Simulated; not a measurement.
# Au, r2SCAN: a self-consistent calculation at fixed positions

Program: an electronic-structure code (development build), plane waves with its own PAW datasets. The system is an isolated atom, molecule or cluster in a periodic box.

## Input

Lengths are in Å, energies in eV and positions fractional. Keys for the starting density, mixing and convergence are left out.

```yaml
crystal:
  lattice:
    - [8.860209, 0.0, 0.0]
    - [0.0, 10.548065, 0.0]
    - [0.0, 0.0, 10.253258]
  atoms:
    - { symbol: Au, position: [0.867566, 0.004157, 0.793011] }
kpoints:
  mp_grid: { grid: [1, 1, 1], shift: [0.0, 0.0, 0.0] }
magnetization:
  spin_polarized: false
scf:
  occupations: { method: fermi_dirac }
  lower_state_search: "off"
hamiltonian:
  pseudopotentials: { kind: paw }
  xc: r2scan
basis:
  ecutwfc: 500
```

## Result

- Free energy: -13159.8812 eV per cell, -13159.8812 eV per atom (its zero depends on the PAW datasets)
- Energy extrapolated to zero smearing: -13159.8119 eV per cell
- Valence electrons: 19
- k-points at the start of the run: 1
- Spin: not polarised

Electrons near each atom are the smooth valence density's integral over a sphere (radii in Å: Au 1.40). The spheres may overlap, only waves up to 11 Å⁻¹ are summed, and the values aren't ionic charges.

| Atom | Electrons |
|---|---|
| Au 1 | 17.58 |

Long-wave Fourier components of the smooth valence density, as its integral over the cell times exp(-iG·r), in electrons:

| h k l | d, Å | Re | Im |
|---|---|---|---|
| 0 1 0 | 10.548 | 18.2 | -0.47 |
| 0 0 1 | 10.253 | 4.85 | 17.5 |
| 1 0 0 | 8.860 | 12.0 | 13.2 |
| 0 1 1 | 7.352 | 5.08 | 16.6 |
| 0 1 -1 | 7.352 | 4.21 | -16.9 |
| 1 1 0 | 6.784 | 11.9 | 12.4 |
| 1 -1 0 | 6.784 | 11.2 | 13.0 |
| 1 0 1 | 6.704 | -9.11 | 14.5 |
| 1 0 -1 | 6.704 | 15.3 | -7.72 |
| 1 1 1 | 5.658 | -8.38 | 14.1 |
| 1 1 -1 | 5.658 | 14.5 | -7.80 |
| 1 -1 1 | 5.658 | -9.11 | 13.7 |
| 1 -1 -1 | 5.658 | 14.8 | -7.03 |
| 0 2 0 | 5.274 | 16.1 | -0.84 |

This state isn't known to be the ground state.
